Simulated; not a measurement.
# Sr2Cu2S4, r2SCAN +U: a self-consistent calculation at fixed positions

Program: an electronic-structure code (development build), plane waves with its own PAW datasets. The cell is a known structure type with other elements put in, at an estimated volume. It was generated, and needn't be a real material.

## Input

Lengths are in Å, energies in eV and positions fractional. Keys for the starting density, mixing and convergence are left out.

```yaml
crystal:
  lattice:
    - [3.981661, 0.0, 0.0]
    - [1.99083, -9.117054, 0.0]
    - [0.0, 0.0, -4.379268]
  atoms:
    - { symbol: Sr, position: [0.3314, 0.3372, 0.75] }
    - { symbol: Sr, position: [0.6686, 0.6628, 0.25] }
    - { symbol: Cu, position: [0.061, 0.878, 0.75] }
    - { symbol: Cu, position: [0.939, 0.122, 0.25] }
    - { symbol: S, position: [0.945, 0.11, 0.75] }
    - { symbol: S, position: [0.055, 0.89, 0.25] }
    - { symbol: S, position: [0.178, 0.644, 0.75] }
    - { symbol: S, position: [0.822, 0.356, 0.25] }
kpoints:
  mp_grid: { grid: [5, 2, 4], shift: [0.0, 0.5, 0.0] }
magnetization:
  spin_polarized: false
scf:
  occupations: { method: fermi_dirac, width: 0.0389 }
  lower_state_search: "off"
hamiltonian:
  pseudopotentials: { kind: paw }
  xc: r2scan
  hubbard:
    projectors: all-electron-ortho-atomic
    sites: [{ species: Cu, l: d, u_eff: 5.77 }]
basis:
  ecutwfc: 500
```

## Result

- Free energy: -24003.3717 eV per cell, -3000.4215 eV per atom (its zero depends on the PAW datasets)
- Energy extrapolated to zero smearing: -24003.3703 eV per cell
- Valence electrons: 82
- k-points at the start of the run: 15
- Spin: not polarised

Electrons near each atom are the smooth valence density's integral over a sphere (radii in Å: Sr 1.40, Cu 1.40, S 1.32). The spheres may overlap, only waves up to 11 Å⁻¹ are summed, and the values aren't ionic charges.

| Atom | Electrons |
|---|---|
| Sr 1 | 8.11 |
| Sr 2 | 8.11 |
| Cu 3 | 19.30 |
| Cu 4 | 19.30 |
| S 5 | 5.67 |
| S 6 | 5.67 |
| S 7 | 5.56 |
| S 8 | 5.56 |

Eigenvalues of the Hubbard occupation matrices (for one spin):

- Cu 3 3d: 0.89 0.99 0.99 0.99 1.00
- Cu 4 3d: 0.89 0.99 0.99 0.99 1.00

Long-wave Fourier components of the smooth valence density, as its integral over the cell times exp(-iG·r), in electrons:

| h k l | d, Å | Re | Im |
|---|---|---|---|
| 0 1 0 | 9.117 | 18.8 | 0.00 |
| 0 2 0 | 4.559 | -5.29 | 0.00 |
| 0 1 1 | 3.947 | -13.1 | 0.00 |
| 0 1 -1 | 3.947 | 13.1 | 0.00 |
| 1 0 0 | 3.890 | 34.1 | 0.00 |
| 1 1 0 | 3.890 | 34.1 | 0.00 |
| 1 -1 0 | 3.331 | 19.7 | 0.00 |
| 1 2 0 | 3.331 | 19.7 | 0.00 |
| 0 2 1 | 3.158 | -27.0 | 0.00 |
| 0 2 -1 | 3.158 | 27.0 | 0.00 |
| 0 3 0 | 3.039 | -7.63 | 0.00 |
| 1 0 1 | 2.908 | 21.4 | 0.00 |
| 1 0 -1 | 2.908 | -21.4 | 0.00 |
| 1 1 1 | 2.908 | -21.5 | 0.00 |

This state isn't known to be the ground state.
